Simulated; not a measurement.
# EuCo2Si2, r2SCAN: a self-consistent calculation at fixed positions

Program: an electronic-structure code (development build), plane waves with its own PAW datasets. The cell is a known structure type with other elements put in, at an estimated volume. It was generated, and needn't be a real material.

## Input

Lengths are in Å, energies in eV and positions fractional. Keys for the starting density, mixing and convergence are left out.

```yaml
crystal:
  lattice:
    - [0.0, 3.91602186, 0.0]
    - [3.91602186, 0.0, 0.0]
    - [1.95801043, 1.95801043, -5.5316267]
  atoms:
    - { symbol: Eu, position: [0.0, 0.0, 0.0] }
    - { symbol: Co, position: [0.75, 0.25, 0.5] }
    - { symbol: Co, position: [0.25, 0.75, 0.5] }
    - { symbol: Si, position: [0.375, 0.375, 0.25] }
    - { symbol: Si, position: [0.625, 0.625, 0.75] }
kpoints:
  mp_grid: { grid: [5, 5, 3], shift: [0.0, 0.0, 0.5] }
magnetization:
  spin_polarized: true
scf:
  occupations: { method: cold, width: 0.011 }
hamiltonian:
  pseudopotentials: { kind: paw }
  xc: r2scan
basis:
  ecutwfc: 500
```

## Result

- Free energy: -20323.5647 eV per cell, -4064.7129 eV per atom (its zero depends on the PAW datasets)
- Energy extrapolated to zero smearing: -20323.5647 eV per cell
- Valence electrons: 59
- k-points at the start of the run: 38 (the crystal's symmetry wasn't imposed)
- Spin: collinear
- Total spin moment of the cell: about 7.0 μB

Electrons near each atom are the smooth valence density's integral over a sphere (radii in Å: Eu 1.40, Co 1.39, Si 1.40). The spheres may overlap, only waves up to 11 Å⁻¹ are summed, and the values aren't ionic charges. The spin moments are the program's own, from other spheres that don't overlap.

| Atom | Electrons | Spin moment, μB |
|---|---|---|
| Eu 1 | 14.79 | 6.70 |
| Co 2 | 16.74 | 1.13 |
| Co 3 | 16.73 | -1.14 |
| Si 4 | 3.50 | -0.01 |
| Si 5 | 3.50 | -0.01 |

Long-wave Fourier components of the smooth valence density, as its integral over the cell times exp(-iG·r), in electrons:

| h k l | d, Å | Re | Im |
|---|---|---|---|
| 0 0 1 | 5.532 | -17.0 | 0.00 |
| 0 1 0 | 3.692 | 8.96 | -0.01 |
| 1 0 0 | 3.692 | 8.96 | 0.01 |
| 0 1 1 | 3.692 | 8.96 | 0.01 |
| 1 0 1 | 3.692 | 8.96 | -0.01 |
| 1 -1 0 | 2.769 | -13.5 | 0.00 |
| 1 1 1 | 2.769 | -13.5 | 0.00 |
| 0 0 2 | 2.766 | 31.3 | 0.00 |
| 0 1 -1 | 2.685 | 9.76 | -0.01 |
| 1 0 -1 | 2.685 | 9.76 | 0.01 |
| 0 1 2 | 2.685 | 9.76 | 0.01 |
| 1 0 2 | 2.685 | 9.76 | -0.01 |
| 1 1 0 | 2.476 | 30.4 | 0.00 |
| 1 -1 1 | 2.476 | 30.4 | 0.00 |

This state isn't known to be the ground state.
